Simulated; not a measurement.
# PrSi, r2SCAN with spin-orbit coupling: a self-consistent calculation at fixed positions

Program: an electronic-structure code (development build), plane waves with its own PAW datasets. The cell is a known structure type with other elements put in, then strained and with its atoms displaced. It was generated, and needn't be a real material.

## Input

Lengths are in Å, energies in eV and positions fractional. Keys for the starting density, mixing and convergence are left out.

```yaml
crystal:
  lattice:
    - [-0.089052, 2.543303, 2.470958]
    - [2.676029, -0.199818, 2.581724]
    - [2.577905, 2.555947, -0.101695]
  atoms:
    - { symbol: Pr, position: [0.965742, 0.988563, 0.052617], spin: 2, spin_axis: [0.70985, 0.7038, -0.028] }
    - { symbol: Si, position: [0.509207, 0.480023, 0.49836] }
kpoints:
  mp_grid: { grid: [6, 6, 6], shift: [0.0, 0.0, 0.0] }
magnetization:
  noncollinear: true
  spin_orbit: true
scf:
  occupations: { method: fermi_dirac }
hamiltonian:
  pseudopotentials: { kind: paw_fr }
  xc: r2scan
basis:
  ecutwfc: 500
```

## Result

- Free energy: -7570.9681 eV per cell, -3785.4840 eV per atom (its zero depends on the PAW datasets)
- Energy extrapolated to zero smearing: -7570.9223 eV per cell
- Valence electrons: 17
- k-points at the start of the run: 216
- Spin: spinor wavefunctions
- Total spin moment of the cell: about (1.3, 1.3, -0.1) μB

Electrons near each atom are the smooth valence density's integral over a sphere (radii in Å: Pr 1.40, Si 1.40). The spheres may overlap, only waves up to 11 Å⁻¹ are summed, and the values aren't ionic charges. The spin moments are the program's own, under a smooth weight round each atom that overlaps its neighbours', so an atom can show some of a neighbour's spin and they needn't add up to the total.

| Atom | Electrons | Spin moment (x, y, z), μB |
|---|---|---|
| Pr 1 | 10.93 | 1.12, 1.12, -0.04 |
| Si 2 | 3.93 | 0.04, 0.04, 0.00 |

Long-wave Fourier components of the smooth valence density, as its integral over the cell times exp(-iG·r), in electrons:

| h k l | d, Å | Re | Im |
|---|---|---|---|
| 0 1 0 | 3.194 | 4.74 | 0.27 |
| 0 0 1 | 3.045 | 4.21 | -1.90 |
| 1 0 0 | 3.017 | 4.34 | 1.31 |
| 1 1 1 | 2.888 | 4.25 | -0.32 |
| 0 1 1 | 2.667 | 5.20 | -1.02 |
| 1 0 1 | 2.638 | 5.17 | -0.54 |
| 1 1 0 | 2.571 | 4.73 | 1.21 |
| 1 -1 0 | 1.945 | 2.06 | 0.33 |
| 0 1 -1 | 1.921 | 1.81 | 0.80 |
| 1 0 -1 | 1.851 | 1.40 | 0.94 |
| 1 2 1 | 1.850 | 1.65 | 0.02 |
| 1 1 2 | 1.813 | 1.39 | -0.61 |
| 2 1 1 | 1.771 | 1.29 | 0.24 |
| 1 -1 1 | 1.659 | 1.23 | -0.23 |

This state isn't known to be the ground state. An open f shell has many self-consistent states, and a run often ends in a higher one.
